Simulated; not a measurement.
# Ag6Se4Rb2, r2SCAN: a self-consistent calculation at fixed positions

Program: an electronic-structure code (development build), plane waves with its own PAW datasets. The cell is strained, with displaced atoms. It was generated, and needn't be a real material.

## Input

Lengths are in Å, energies in eV and positions fractional. Keys for the starting density, mixing and convergence are left out.

```yaml
crystal:
  lattice:
    - [0.003283, 4.478529, 0.000443]
    - [8.424451, -2.233061, 0.000657]
    - [3.631818, 0.001861, -8.212821]
  atoms:
    - { symbol: Ag, position: [0.063588, 0.112882, 0.638125] }
    - { symbol: Ag, position: [0.938542, 0.833918, 0.415943] }
    - { symbol: Se, position: [0.454416, 0.988299, 0.78279] }
    - { symbol: Se, position: [0.458979, 0.976834, 0.263836] }
    - { symbol: Ag, position: [0.601528, 0.222128, 0.332407] }
    - { symbol: Ag, position: [0.372826, 0.806401, 0.656574] }
    - { symbol: Ag, position: [0.747246, 0.38515, 0.513362] }
    - { symbol: Ag, position: [0.33964, 0.632052, 0.429692] }
    - { symbol: Se, position: [0.107984, 0.377294, 0.329724] }
    - { symbol: Se, position: [0.832613, 0.599688, 0.656463] }
    - { symbol: Rb, position: [0.15417, 0.275601, 0.942322] }
    - { symbol: Rb, position: [0.844958, 0.722571, 0.037662] }
kpoints:
  mp_grid: { grid: [4, 3, 3], shift: [0.5, 0.0, 0.5] }
magnetization:
  spin_polarized: false
scf:
  occupations: { method: fermi_dirac }
  lower_state_search: "off"
hamiltonian:
  pseudopotentials: { kind: paw }
  xc: r2scan
total_charge: -1
basis:
  ecutwfc: 500
```

## Result

- Free energy: -74084.8206 eV per cell, -6173.7350 eV per atom (its zero depends on the PAW datasets)
- Energy extrapolated to zero smearing: -74084.7865 eV per cell
- Valence electrons: 197
- k-points at the start of the run: 18
- Spin: not polarised

Electrons near each atom are the smooth valence density's integral over a sphere (radii in Å: Ag 1.40, Se 1.40, Rb 1.40). The spheres may overlap, only waves up to 11 Å⁻¹ are summed, and the values aren't ionic charges.

| Atom | Electrons |
|---|---|
| Ag 1 | 18.12 |
| Ag 2 | 18.37 |
| Se 3 | 15.38 |
| Se 4 | 15.26 |
| Ag 5 | 18.37 |
| Ag 6 | 18.28 |
| Ag 7 | 18.30 |
| Ag 8 | 18.14 |
| Se 9 | 15.38 |
| Se 10 | 15.33 |
| Rb 11 | 7.47 |
| Rb 12 | 7.48 |

Long-wave Fourier components of the smooth valence density, as its integral over the cell times exp(-iG·r), in electrons:

| h k l | d, Å | Re | Im |
|---|---|---|---|
| 0 0 1 | 8.213 | -78.6 | -2.16 |
| 0 1 0 | 7.707 | 10.7 | 5.94 |
| 0 1 1 | 7.277 | -2.80 | 5.20 |
| 0 1 -1 | 4.744 | 28.6 | -15.5 |
| 0 1 2 | 4.446 | -22.0 | 3.30 |
| 1 0 0 | 4.302 | -5.21 | -3.61 |
| 1 -1 0 | 4.299 | -30.1 | -10.2 |
| 0 2 1 | 4.202 | 26.5 | 6.22 |
| 0 0 2 | 4.107 | -11.6 | 14.0 |
| 1 0 1 | 4.001 | -1.40 | 0.30 |
| 1 -1 -1 | 3.999 | 7.05 | -1.91 |
| 0 2 0 | 3.853 | -10.7 | 8.61 |
| 1 0 -1 | 3.646 | -9.08 | -11.0 |
| 1 -1 1 | 3.643 | 17.5 | 12.0 |

This state isn't known to be the ground state.
